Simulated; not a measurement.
# CoRhO4, PBE +U: a self-consistent calculation at fixed positions

Program: an electronic-structure code (development build), plane waves with its own PAW datasets. The cell is a known structure type with other elements put in, at an estimated volume. It was generated, and needn't be a real material.

## Input

Lengths are in Å, energies in eV and positions fractional. Keys for the starting density, mixing and convergence are left out.

```yaml
crystal:
  lattice:
    - [-2.31227904, 2.31227904, 3.13337403]
    - [2.31227904, -2.31227904, 3.13337403]
    - [2.31227904, 2.31227904, -3.13337403]
  atoms:
    - { symbol: Co, position: [0.0, 0.0, 0.0] }
    - { symbol: Rh, position: [0.25, 0.75, 0.5] }
    - { symbol: O, position: [0.389, 0.35, 0.503] }
    - { symbol: O, position: [0.65, 0.153, 0.039] }
    - { symbol: O, position: [0.847, 0.886, 0.497] }
    - { symbol: O, position: [0.114, 0.611, 0.961] }
kpoints:
  mp_grid: { grid: [5, 5, 6], shift: [0.0, 0.0, 0.0] }
magnetization:
  spin_polarized: true
scf:
  occupations: { method: gaussian, width: 0.1169 }
hamiltonian:
  pseudopotentials: { kind: paw }
  xc: pbe
  hubbard:
    projectors: all-electron-ortho-atomic
    sites:
      - { species: Co, l: d, u_eff: 4.65 }
      - { species: O, l: p, u_eff: 0.0 }
    v: [{ species: [Co, O], l: [d, p], v: 0.84, r_cut: 2.17 }]
basis:
  ecutwfc: 420
```

## Result

- Free energy: -13788.0273 eV per cell, -2298.0045 eV per atom (its zero depends on the PAW datasets)
- Energy extrapolated to zero smearing: -13788.0201 eV per cell
- Valence electrons: 58
- k-points at the start of the run: 76
- Spin: collinear
- Total spin moment of the cell: about -1.7 μB

Electrons near each atom are the smooth valence density's integral over a sphere (radii in Å: Co 1.39, Rh 1.40, O 0.95). The spheres may overlap, only waves up to 11 Å⁻¹ are summed, and the values aren't ionic charges. The spin moments are the program's own, from other spheres that don't overlap.

| Atom | Electrons | Spin moment, μB |
|---|---|---|
| Co 1 | 18.00 | -1.58 |
| Rh 2 | 16.58 | 0.11 |
| O 3 | 5.56 | -0.02 |
| O 4 | 5.56 | -0.02 |
| O 5 | 5.56 | -0.02 |
| O 6 | 5.56 | -0.02 |

Long-wave Fourier components of the smooth valence density, as its integral over the cell times exp(-iG·r), in electrons:

| h k l | d, Å | Re | Im |
|---|---|---|---|
| 0 1 0 | 3.721 | 13.4 | 10.5 |
| 0 1 -1 | 3.721 | 13.4 | -10.5 |
| 1 0 0 | 3.721 | 13.4 | -10.5 |
| 1 0 -1 | 3.721 | 13.4 | 10.5 |
| 0 0 1 | 3.270 | 1.51 | 0.00 |
| 1 -1 0 | 3.270 | 1.51 | 0.00 |
| 1 1 -1 | 3.133 | 3.42 | 0.00 |
| 1 -1 1 | 2.312 | 5.18 | 0.00 |
| 1 -1 -1 | 2.312 | 5.18 | 0.00 |
| 0 2 -1 | 2.262 | 18.4 | -13.5 |
| 1 1 0 | 2.262 | 18.4 | 13.5 |
| 1 1 -2 | 2.262 | 18.4 | 13.5 |
| 2 0 -1 | 2.262 | 18.4 | -13.5 |
| 2 -1 0 | 1.964 | 7.53 | 7.53 |

This state isn't known to be the ground state.
